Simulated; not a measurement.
# GaCo, PBE: a self-consistent calculation at fixed positions

Program: an electronic-structure code (development build), plane waves with its own PAW datasets. The cell is a known structure type with other elements put in, then strained and with its atoms displaced. It was generated, and needn't be a real material.

## Input

Lengths are in Å, energies in eV and positions fractional. Keys for the starting density, mixing and convergence are left out.

```yaml
crystal:
  lattice:
    - [2.916843, 0.024855, 0.017378]
    - [0.024855, 2.925975, -0.022475]
    - [0.017378, -0.022475, 2.882117]
  atoms:
    - { symbol: Ga, position: [0.990415, 0.96308, 0.049735] }
    - { symbol: Co, position: [0.410055, 0.526263, 0.51325] }
kpoints:
  mp_grid: { grid: [6, 6, 6], shift: [0.0, 0.0, 0.5] }
magnetization:
  spin_polarized: false
scf:
  occupations: { method: fermi_dirac }
  lower_state_search: "off"
hamiltonian:
  pseudopotentials: { kind: paw }
  xc: pbe
basis:
  ecutwfc: 420
```

## Result

- Free energy: -8909.3782 eV per cell, -4454.6891 eV per atom (its zero depends on the PAW datasets)
- Energy extrapolated to zero smearing: -8909.3576 eV per cell
- Valence electrons: 30
- k-points at the start of the run: 108
- Spin: not polarised

Electrons near each atom are the smooth valence density's integral over a sphere (radii in Å: Ga 1.40, Co 1.39). The spheres may overlap, only waves up to 11 Å⁻¹ are summed, and the values aren't ionic charges.

| Atom | Electrons |
|---|---|
| Ga 1 | 12.48 |
| Co 2 | 16.94 |

Long-wave Fourier components of the smooth valence density, as its integral over the cell times exp(-iG·r), in electrons:

| h k l | d, Å | Re | Im |
|---|---|---|---|
| 0 1 0 | 2.925 | -3.60 | 4.15 |
| 1 0 0 | 2.916 | -1.58 | -6.19 |
| 0 0 1 | 2.882 | -3.89 | -1.72 |
| 1 1 0 | 2.083 | 16.0 | 5.91 |
| 0 1 -1 | 2.069 | 15.9 | 2.87 |
| 1 0 1 | 2.062 | 15.5 | 2.78 |
| 1 -1 0 | 2.048 | 14.2 | 5.29 |
| 1 0 -1 | 2.037 | 14.3 | 8.42 |
| 0 1 1 | 2.037 | 16.4 | -2.95 |
| 1 1 -1 | 1.690 | -2.28 | -0.38 |
| 1 1 1 | 1.686 | -1.74 | -2.66 |
| 1 -1 1 | 1.685 | -1.18 | -7.70 |
| 1 -1 -1 | 1.654 | 0.36 | -4.96 |
| 0 2 0 | 1.463 | 11.2 | 0.12 |

This state isn't known to be the ground state.
